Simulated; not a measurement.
# TbRh5, PBE: a self-consistent calculation at fixed positions

Program: an electronic-structure code (development build), plane waves with its own PAW datasets. The cell is a known structure type with other elements put in, then strained and with its atoms displaced. It was generated, and needn't be a real material.

## Input

Lengths are in Å, energies in eV and positions fractional. Keys for the starting density, mixing and convergence are left out.

```yaml
crystal:
  lattice:
    - [2.641953, 4.432144, 0.064061]
    - [-2.568988, 4.390018, 0.096843]
    - [-0.026556, 0.075253, 4.201475]
  atoms:
    - { symbol: Tb, position: [0.994876, 0.009677, 0.998925] }
    - { symbol: Rh, position: [0.499639, 0.514354, 0.510504] }
    - { symbol: Rh, position: [0.511363, 0.989051, 0.492014] }
    - { symbol: Rh, position: [0.980274, 0.511949, 0.496524] }
    - { symbol: Rh, position: [0.345565, 0.331001, 0.008226] }
    - { symbol: Rh, position: [0.670857, 0.665158, 0.997578] }
kpoints:
  mp_grid: { grid: [4, 4, 4], shift: [0.5, 0.5, 0.0] }
magnetization:
  spin_polarized: false
scf:
  occupations: { method: fermi_dirac }
  lower_state_search: "off"
hamiltonian:
  pseudopotentials: { kind: paw }
  xc: pbe
basis:
  ecutwfc: 420
```

## Result

- Free energy: -41954.1540 eV per cell, -6992.3590 eV per atom (its zero depends on the PAW datasets)
- Energy extrapolated to zero smearing: -41953.6721 eV per cell
- Valence electrons: 104
- k-points at the start of the run: 32
- Spin: not polarised

Electrons near each atom are the smooth valence density's integral over a sphere (radii in Å: Tb 1.40, Rh 1.40). The spheres may overlap, only waves up to 11 Å⁻¹ are summed, and the values aren't ionic charges.

| Atom | Electrons |
|---|---|
| Tb 1 | 16.88 |
| Rh 2 | 16.64 |
| Rh 3 | 16.62 |
| Rh 4 | 16.57 |
| Rh 5 | 16.46 |
| Rh 6 | 16.61 |

Long-wave Fourier components of the smooth valence density, as its integral over the cell times exp(-iG·r), in electrons:

| h k l | d, Å | Re | Im |
|---|---|---|---|
| 1 0 0 | 4.519 | -13.2 | 3.86 |
| 0 1 0 | 4.453 | -12.4 | 2.12 |
| 1 1 0 | 4.409 | -11.9 | -1.72 |
| 0 0 1 | 4.199 | 1.15 | -0.47 |
| 0 1 1 | 3.101 | 11.2 | -4.19 |
| 1 1 1 | 3.097 | 13.0 | 3.31 |
| 1 0 1 | 3.087 | 10.9 | -1.23 |
| 1 0 -1 | 3.065 | 11.9 | -1.04 |
| 0 1 -1 | 3.011 | 12.2 | -2.61 |
| 1 1 -1 | 2.987 | 11.3 | -0.20 |
| 1 -1 0 | 2.605 | 19.6 | 0.07 |
| 2 1 0 | 2.578 | 19.4 | -3.13 |
| 1 2 0 | 2.542 | 19.1 | -0.63 |
| 2 0 0 | 2.259 | 25.1 | 2.20 |

This state isn't known to be the ground state.
